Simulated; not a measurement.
# S8Pd2P2Na2, PBE: a self-consistent calculation at fixed positions

Program: an electronic-structure code (development build), plane waves with its own PAW datasets. The cell is a slab in vacuum. It was generated, and needn't be a real material.

## Input

Lengths are in Å, energies in eV and positions fractional. Keys for the starting density, mixing and convergence are left out.

```yaml
crystal:
  lattice:
    - [12.376269, 0.0, 0.0]
    - [-0.01445, -7.23209, 0.0]
    - [0.0, 0.0, 11.544688]
  atoms:
    - { symbol: S, position: [0.3902, 0.901063, 0.064267] }
    - { symbol: S, position: [0.89132, 0.60374, 0.060829] }
    - { symbol: S, position: [0.392425, 0.606509, 0.247456] }
    - { symbol: S, position: [0.893743, 0.901888, 0.2459] }
    - { symbol: S, position: [0.605864, 0.601377, 0.062862] }
    - { symbol: S, position: [0.109572, 0.89965, 0.063864] }
    - { symbol: S, position: [0.607325, 0.901722, 0.24797] }
    - { symbol: S, position: [0.112968, 0.607699, 0.252141] }
    - { symbol: Pd, position: [0.251361, 0.755188, 0.157231] }
    - { symbol: Pd, position: [0.750561, 0.751397, 0.156071] }
    - { symbol: P, position: [0.501048, 0.759395, 0.153159] }
    - { symbol: P, position: [0.998824, 0.756449, 0.153169] }
    - { symbol: Na, position: [0.00037, 0.2528, 0.154695] }
    - { symbol: Na, position: [0.49566, 0.255352, 0.153619] }
kpoints:
  mp_grid: { grid: [2, 3, 1], shift: [0.0, 0.5, 0.0] }
magnetization:
  spin_polarized: false
scf:
  occupations: { method: gaussian, width: 0.06 }
  lower_state_search: "off"
hamiltonian:
  pseudopotentials: { kind: paw }
  xc: pbe
basis:
  ecutwfc: 420
```

## Result

- Free energy: -25653.4543 eV per cell, -1832.3896 eV per atom (its zero depends on the PAW datasets)
- Energy extrapolated to zero smearing: -25653.4543 eV per cell
- Valence electrons: 112
- k-points at the start of the run: 4
- Spin: not polarised

Electrons near each atom are the smooth valence density's integral over a sphere (radii in Å: S 1.32, Pd 1.40, P 1.39, Na 1.40). The spheres may overlap, only waves up to 11 Å⁻¹ are summed, and the values aren't ionic charges.

| Atom | Electrons |
|---|---|
| S 1 | 5.58 |
| S 2 | 5.51 |
| S 3 | 5.51 |
| S 4 | 5.56 |
| S 5 | 5.51 |
| S 6 | 5.56 |
| S 7 | 5.54 |
| S 8 | 5.45 |
| Pd 9 | 17.61 |
| Pd 10 | 17.51 |
| P 11 | 5.83 |
| P 12 | 5.73 |
| Na 13 | 8.12 |
| Na 14 | 8.12 |

Long-wave Fourier components of the smooth valence density, as the integral over the cell of the density times exp(-iG·r), in electrons:

| h k l | d, Å | Re | Im |
|---|---|---|---|
| 1 0 0 | 12.376 | -0.25 | -0.55 |
| 0 0 1 | 11.545 | 55.5 | -82.2 |
| 1 0 1 | 8.442 | -0.76 | 0.27 |
| 1 0 -1 | 8.442 | 0.38 | -0.17 |
| 0 1 0 | 7.232 | 1.11 | 50.2 |
| 1 -1 0 | 6.250 | 0.18 | -0.36 |
| 1 1 0 | 6.239 | 0.31 | -0.52 |
| 2 0 0 | 6.188 | -0.29 | 0.73 |
| 0 1 1 | 6.129 | 36.7 | 23.0 |
| 0 1 -1 | 6.129 | -35.6 | 24.9 |
| 0 0 2 | 5.772 | -26.2 | -64.9 |
| 1 -1 1 | 5.496 | 6.19 | -8.83 |
| 1 -1 -1 | 5.496 | -5.03 | -8.87 |
| 1 1 1 | 5.489 | 5.15 | -9.27 |

This state isn't known to be the ground state.
